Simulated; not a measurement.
# Hf2Sn2O8, r2SCAN: a self-consistent calculation at fixed positions

Program: an electronic-structure code (development build), plane waves with its own PAW datasets. The cell is a known structure type with other elements put in, at an estimated volume. It was generated, and needn't be a real material.

## Input

Lengths are in Å, energies in eV and positions fractional. Keys for the starting density, mixing and convergence are left out.

```yaml
crystal:
  lattice:
    - [-3.489569, 3.489569, 3.16607]
    - [3.489569, -3.489569, 3.16607]
    - [3.489569, 3.489569, -3.16607]
  atoms:
    - { symbol: Hf, position: [0.875, 0.125, 0.75] }
    - { symbol: Hf, position: [0.125, 0.875, 0.25] }
    - { symbol: Sn, position: [0.375, 0.625, 0.75] }
    - { symbol: Sn, position: [0.625, 0.375, 0.25] }
    - { symbol: O, position: [0.2603, 0.1948, 0.0655] }
    - { symbol: O, position: [0.1948, 0.6293, 0.9345] }
    - { symbol: O, position: [0.6293, 0.1948, 0.4345] }
    - { symbol: O, position: [0.1948, 0.2603, 0.5655] }
    - { symbol: O, position: [0.7397, 0.8052, 0.9345] }
    - { symbol: O, position: [0.8052, 0.7397, 0.4345] }
    - { symbol: O, position: [0.3707, 0.8052, 0.5655] }
    - { symbol: O, position: [0.8052, 0.3707, 0.0655] }
kpoints:
  mp_grid: { grid: [4, 4, 4], shift: [0.5, 0.5, 0.5] }
magnetization:
  spin_polarized: false
scf:
  occupations: { method: fermi_dirac }
  lower_state_search: "off"
hamiltonian:
  pseudopotentials: { kind: paw }
  xc: r2scan
basis:
  ecutwfc: 500
```

## Result

- Free energy: -48093.3816 eV per cell, -4007.7818 eV per atom (its zero depends on the PAW datasets)
- Energy extrapolated to zero smearing: -48093.3816 eV per cell
- Valence electrons: 128
- k-points at the start of the run: 11
- Spin: not polarised

Electrons near each atom are the smooth valence density's integral over a sphere (radii in Å: Hf 1.40, Sn 1.40, O 0.95). The spheres may overlap, only waves up to 11 Å⁻¹ are summed, and the values aren't ionic charges.

| Atom | Electrons |
|---|---|
| Hf 1 | 23.61 |
| Hf 2 | 23.61 |
| Sn 3 | 15.10 |
| Sn 4 | 15.10 |
| O 5 | 5.93 |
| O 6 | 5.93 |
| O 7 | 5.93 |
| O 8 | 5.93 |
| O 9 | 5.93 |
| O 10 | 5.93 |
| O 11 | 5.93 |
| O 12 | 5.93 |

Long-wave Fourier components of the smooth valence density, as its integral over the cell times exp(-iG·r), in electrons:

| h k l | d, Å | Re | Im |
|---|---|---|---|
| 1 0 -1 | 4.690 | 14.3 | 0.00 |
| 0 1 0 | 4.690 | 14.3 | 0.00 |
| 0 1 -1 | 4.690 | -14.3 | 0.00 |
| 1 0 0 | 4.690 | 14.3 | 0.00 |
| 1 -1 -1 | 3.490 | 61.7 | 0.00 |
| 1 -1 1 | 3.490 | -61.7 | 0.00 |
| 2 -1 0 | 2.800 | -1.83 | 0.00 |
| 2 -1 -1 | 2.800 | 1.83 | 0.00 |
| 0 1 1 | 2.800 | 1.83 | 0.00 |
| 0 1 -2 | 2.800 | -1.83 | 0.00 |
| 1 0 1 | 2.800 | -1.83 | 0.00 |
| 1 0 -2 | 2.800 | -1.83 | 0.00 |
| 1 -2 0 | 2.800 | -1.83 | 0.00 |
| 1 -2 1 | 2.800 | -1.83 | 0.00 |

This state isn't known to be the ground state.
